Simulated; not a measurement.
# Pb2Se2O6, PBE with spin-orbit coupling: a self-consistent calculation at fixed positions

Program: an electronic-structure code (development build), plane waves with its own PAW datasets. The cell is strained, with displaced atoms. It was generated, and needn't be a real material.

## Input

Lengths are in Å, energies in eV and positions fractional. Keys for the starting density, mixing and convergence are left out.

```yaml
crystal:
  lattice:
    - [4.570133, 0.051864, -0.028511]
    - [0.062936, 5.398305, 0.082244]
    - [-1.940264, 0.073291, 6.247433]
  atoms:
    - { symbol: Pb, position: [0.629854, 0.277757, 0.271201] }
    - { symbol: Pb, position: [0.336367, 0.707904, 0.691001] }
    - { symbol: Se, position: [0.074864, 0.735626, 0.160941] }
    - { symbol: Se, position: [0.933017, 0.272732, 0.840079] }
    - { symbol: O, position: [0.746617, 0.767114, 0.138574] }
    - { symbol: O, position: [0.283353, 0.230097, 0.860469] }
    - { symbol: O, position: [0.213586, 0.510554, 0.343756] }
    - { symbol: O, position: [0.769012, 0.991819, 0.628873] }
    - { symbol: O, position: [0.802498, 0.468913, 0.610409] }
    - { symbol: O, position: [0.24203, 0.964339, 0.342847] }
kpoints:
  mp_grid: { grid: [4, 4, 3], shift: [0.5, 0.5, 0.5] }
magnetization:
  noncollinear: true
  spin_orbit: true
scf:
  occupations: { method: fermi_dirac }
hamiltonian:
  pseudopotentials: { kind: paw_fr }
  xc: pbe
basis:
  ecutwfc: 420
```

## Result

- Free energy: -38224.5773 eV per cell, -3822.4577 eV per atom (its zero depends on the PAW datasets)
- Energy extrapolated to zero smearing: -38224.5773 eV per cell
- Valence electrons: 96
- k-points at the start of the run: 24
- Spin: spinor wavefunctions, with every site's spin moment under 0.01 μB

Electrons near each atom are the smooth valence density's integral over a sphere (radii in Å: Pb 1.40, Se 1.40, O 0.95). The spheres may overlap, only waves up to 11 Å⁻¹ are summed, and the values aren't ionic charges.

| Atom | Electrons |
|---|---|
| Pb 1 | 11.81 |
| Pb 2 | 11.79 |
| Se 3 | 17.98 |
| Se 4 | 16.49 |
| O 5 | 6.09 |
| O 6 | 5.86 |
| O 7 | 5.83 |
| O 8 | 5.47 |
| O 9 | 5.70 |
| O 10 | 5.68 |

Long-wave Fourier components of the smooth valence density, as its integral over the cell times exp(-iG·r), in electrons:

| h k l | d, Å | Re | Im |
|---|---|---|---|
| 0 0 1 | 6.233 | 2.05 | -2.42 |
| 0 1 0 | 5.395 | -6.61 | 0.75 |
| 1 0 0 | 4.354 | 13.6 | -1.88 |
| 1 0 -1 | 4.220 | 13.5 | -1.48 |
| 0 1 1 | 4.143 | 13.1 | -2.86 |
| 0 1 -1 | 4.019 | -11.7 | -1.66 |
| 1 1 0 | 3.441 | 13.2 | 2.91 |
| 1 1 -1 | 3.339 | -30.1 | 1.79 |
| 1 -1 0 | 3.338 | -17.3 | -1.14 |
| 1 -1 -1 | 3.309 | 31.7 | -2.21 |
| 1 0 1 | 3.150 | 6.97 | 1.38 |
| 0 0 2 | 3.116 | -27.0 | -3.83 |
| 1 0 -2 | 3.001 | -11.9 | 3.81 |
| 1 1 1 | 2.766 | 16.2 | -0.20 |

This state isn't known to be the ground state.
